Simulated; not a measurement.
# Pr2Cs2Cd2Se6S, r2SCAN: a self-consistent calculation at fixed positions

Program: an electronic-structure code (development build), plane waves with its own PAW datasets. The cell is a crystal's, with a point defect. It was generated, and needn't be a real material.

## Input

Lengths are in Å, energies in eV and positions fractional. Keys for the starting density, mixing and convergence are left out.

```yaml
crystal:
  lattice:
    - [4.451488, -0.038606, -0.067789]
    - [2.295531, -7.847938, 0.115942]
    - [0.176616, 0.215958, -11.248671]
  atoms:
    - { symbol: Pr, position: [0.014963, 0.986571, 0.983955] }
    - { symbol: Pr, position: [0.952736, 0.991709, 0.503979] }
    - { symbol: Cs, position: [0.716873, 0.524371, 0.718066] }
    - { symbol: Cs, position: [0.275032, 0.487197, 0.244872] }
    - { symbol: Cd, position: [0.482443, 0.064008, 0.745305] }
    - { symbol: Cd, position: [0.458957, 0.954147, 0.221594] }
    - { symbol: Se, position: [0.076366, 0.869471, 0.739022] }
    - { symbol: Se, position: [0.823269, 0.123163, 0.266996] }
    - { symbol: Se, position: [0.452146, 0.22481, 0.944375] }
    - { symbol: Se, position: [0.678927, 0.750326, 0.459765] }
    - { symbol: Se, position: [0.670007, 0.745418, 0.049635] }
    - { symbol: Se, position: [0.366235, 0.212564, 0.565817] }
    - { symbol: S, position: [0.667997, 0.428761, 0.000115] }
kpoints:
  mp_grid: { grid: [4, 3, 2], shift: [0.0, 0.0, 0.5] }
magnetization:
  spin_polarized: false
scf:
  occupations: { method: fermi_dirac }
  lower_state_search: standard
hamiltonian:
  pseudopotentials: { kind: paw }
  xc: r2scan
basis:
  ecutwfc: 500
```

## Result

- Free energy: -75593.1465 eV per cell, -5814.8574 eV per atom (its zero depends on the PAW datasets)
- Energy extrapolated to zero smearing: -75592.8212 eV per cell
- Valence electrons: 186
- k-points at the start of the run: 12
- Spin: not polarised

Electrons near each atom are the smooth valence density's integral over a sphere (radii in Å: Pr 1.40, Cs 1.40, Cd 1.40, Se 1.40, S 1.32). The spheres may overlap, only waves up to 11 Å⁻¹ are summed, and the values aren't ionic charges.

| Atom | Electrons |
|---|---|
| Pr 1 | 10.41 |
| Pr 2 | 10.45 |
| Cs 3 | 6.70 |
| Cs 4 | 6.71 |
| Cd 5 | 18.95 |
| Cd 6 | 18.80 |
| Se 7 | 15.18 |
| Se 8 | 15.15 |
| Se 9 | 15.27 |
| Se 10 | 15.08 |
| Se 11 | 15.10 |
| Se 12 | 15.25 |
| S 13 | 5.31 |

Long-wave Fourier components of the smooth valence density, as its integral over the cell times exp(-iG·r), in electrons:

| h k l | d, Å | Re | Im |
|---|---|---|---|
| 0 0 1 | 11.238 | 4.45 | 4.58 |
| 0 1 0 | 7.823 | 64.1 | -1.10 |
| 0 1 -1 | 6.541 | -12.6 | -4.40 |
| 0 1 1 | 6.307 | 4.24 | 1.47 |
| 0 0 2 | 5.619 | -5.16 | -10.3 |
| 0 1 -2 | 4.650 | -26.5 | 6.89 |
| 0 1 2 | 4.482 | -16.8 | 1.54 |
| 1 1 0 | 4.301 | -25.2 | 11.2 |
| 1 0 0 | 4.259 | -35.2 | 14.8 |
| 1 1 1 | 4.043 | -7.75 | -3.03 |
| 1 0 1 | 4.037 | 8.29 | 3.82 |
| 1 1 -1 | 3.990 | 18.3 | -0.69 |
| 1 0 -1 | 3.930 | -26.5 | 1.01 |
| 0 2 0 | 3.912 | 0.92 | -8.67 |

This state isn't known to be the ground state.
